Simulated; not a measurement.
# Er2S4Tl2, r2SCAN: a self-consistent calculation at fixed positions

Program: an electronic-structure code (development build), plane waves with its own PAW datasets. The cell matches entry 1527313 of the Crystallography Open Database, at 1.022 times its volume per atom.

## Input

Lengths are in Å, energies in eV and positions fractional. Keys for the starting density, mixing and convergence are left out.

```yaml
crystal:
  lattice:
    - [3.98984761, 2.30353514, 15.06895233]
    - [-1.9949238, 1.15176757, 7.53447616]
    - [0.0, -2.30353514, 7.53447616]
  atoms:
    - { symbol: Er, position: [0.0, 0.0, 0.0] }
    - { symbol: Er, position: [0.5, 0.0, 0.0] }
    - { symbol: S, position: [0.135, 0.27, 0.27] }
    - { symbol: S, position: [0.635, 0.27, 0.27] }
    - { symbol: S, position: [0.365, 0.73, 0.73] }
    - { symbol: S, position: [0.865, 0.73, 0.73] }
    - { symbol: Tl, position: [0.25, 0.5, 0.5] }
    - { symbol: Tl, position: [0.75, 0.5, 0.5] }
kpoints:
  mp_grid: { grid: [3, 5, 5], shift: [0.0, 0.5, 0.5] }
magnetization:
  spin_polarized: true
scf:
  occupations: { method: fermi_dirac, width: 0.0274 }
hamiltonian:
  pseudopotentials: { kind: paw }
  xc: r2scan
basis:
  ecutwfc: 500
```

## Result

- Free energy: -50753.2567 eV per cell, -6344.1571 eV per atom (its zero depends on the PAW datasets)
- Energy extrapolated to zero smearing: -50753.2567 eV per cell
- Valence electrons: 94
- k-points at the start of the run: 38 (the crystal's symmetry wasn't imposed)
- Spin: collinear
- Total spin moment of the cell: about 0.0 μB

Electrons near each atom are the smooth valence density's integral over a sphere (radii in Å: Er 1.40, S 1.32, Tl 1.40). The spheres may overlap, only waves up to 11 Å⁻¹ are summed, and the values aren't ionic charges. The spin moments are the program's own, from other spheres that don't overlap.

| Atom | Electrons | Spin moment, μB |
|---|---|---|
| Er 1 | 19.81 | -2.95 |
| Er 2 | 19.81 | 2.95 |
| S 3 | 5.41 | 0.00 |
| S 4 | 5.41 | 0.00 |
| S 5 | 5.41 | 0.00 |
| S 6 | 5.41 | 0.00 |
| Tl 7 | 11.14 | 0.00 |
| Tl 8 | 11.14 | 0.00 |

Long-wave Fourier components of the smooth valence density, as its integral over the cell times exp(-iG·r), in electrons:

| h k l | d, Å | Re | Im |
|---|---|---|---|
| 2 1 1 | 7.535 | 25.2 | 0.00 |
| 4 2 2 | 3.767 | 38.8 | 0.00 |
| 2 0 0 | 3.416 | 13.6 | 0.00 |
| 0 1 0 | 3.416 | 13.6 | 0.00 |
| 0 0 1 | 3.416 | 13.6 | 0.00 |
| 2 0 1 | 3.304 | 33.5 | 0.00 |
| 0 1 1 | 3.304 | 33.5 | 0.00 |
| 2 1 0 | 3.304 | 33.5 | 0.00 |
| 4 1 1 | 2.948 | 51.2 | 0.00 |
| 2 2 1 | 2.948 | 51.2 | 0.00 |
| 2 1 2 | 2.948 | 51.2 | 0.00 |
| 4 1 2 | 2.745 | 9.10 | 0.00 |
| 2 2 2 | 2.745 | 9.10 | 0.00 |
| 4 2 1 | 2.745 | 9.10 | 0.00 |

This state isn't known to be the ground state. An open f shell has many self-consistent states, and a run often ends in a higher one.
